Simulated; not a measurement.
# AgC2N2S2, Hartree-Fock: a self-consistent calculation at fixed positions

Program: an electronic-structure code (development build), plane waves with its own PAW datasets. The cell is a known structure type with other elements put in, then strained and with its atoms displaced. It was generated, and needn't be a real material.

## Input

Lengths are in Å, energies in eV and positions fractional. Keys for the starting density, mixing and convergence are left out.

```yaml
crystal:
  lattice:
    - [4.024739, -0.007954, -0.023617]
    - [1.69611, 5.287034, -0.000322]
    - [0.49764, 1.137115, 6.116237]
  atoms:
    - { symbol: Ag, position: [0.997766, 0.00019, 0.02311] }
    - { symbol: C, position: [0.219974, 0.513519, 0.766967] }
    - { symbol: C, position: [0.773492, 0.500974, 0.2099] }
    - { symbol: "N", position: [0.863294, 0.283618, 0.163501] }
    - { symbol: "N", position: [0.163342, 0.72419, 0.840283] }
    - { symbol: S, position: [0.322163, 0.212453, 0.711438] }
    - { symbol: S, position: [0.633425, 0.774005, 0.284388] }
kpoints:
  mp_grid: { grid: [3, 2, 2], shift: [0, 0, 0] }
magnetization:
  spin_polarized: false
scf:
  occupations: { method: methfessel_paxton, width: 0.0128 }
hamiltonian:
  pseudopotentials: { kind: paw }
  xc: hf
basis:
  ecutwfc: 420
```

## Result

The hybrid ran on the mesh above. Its free energy and density were then corrected to a 5×4×3 mesh, by adding the change that a PBE run showed between the two meshes.

- Free energy: -10548.5126 eV per cell, -1506.9304 eV per atom (its zero depends on the PAW datasets)
- Valence electrons: 49
- k-points at the start of the run: 8
- Spin: not polarised

Electrons near each atom are the smooth valence density's integral over a sphere (radii in Å: Ag 1.40, C 1.06, N 1.02, S 1.32). The spheres may overlap, only waves up to 11 Å⁻¹ are summed, and the values aren't ionic charges.

| Atom | Electrons |
|---|---|
| Ag 1 | 18.49 |
| C 2 | 4.26 |
| C 3 | 4.60 |
| N 4 | 5.37 |
| N 5 | 5.16 |
| S 6 | 5.52 |
| S 7 | 5.75 |

Long-wave Fourier components of the smooth valence density, as its integral over the cell times exp(-iG·r), in electrons:

| h k l | d, Å | Re | Im |
|---|---|---|---|
| 0 0 1 | 6.117 | 20.5 | -2.45 |
| 0 1 0 | 5.199 | 10.0 | 0.35 |
| 0 1 1 | 4.381 | 13.5 | -1.57 |
| 1 0 0 | 3.834 | 16.2 | -0.62 |
| 0 1 -1 | 3.644 | 12.3 | 1.81 |
| 1 1 0 | 3.643 | 12.7 | -1.53 |
| 1 1 1 | 3.348 | 5.74 | -1.97 |
| 1 0 1 | 3.270 | 30.1 | -1.19 |
| 1 0 -1 | 3.228 | 2.10 | 2.01 |
| 0 0 2 | 3.058 | 0.49 | -4.30 |
| 1 1 -1 | 2.950 | 25.6 | 1.43 |
| 0 1 2 | 2.879 | 7.42 | -3.15 |
| 1 -1 0 | 2.725 | 8.51 | 0.80 |
| 0 2 0 | 2.600 | 5.34 | -0.38 |

This state isn't known to be the ground state.
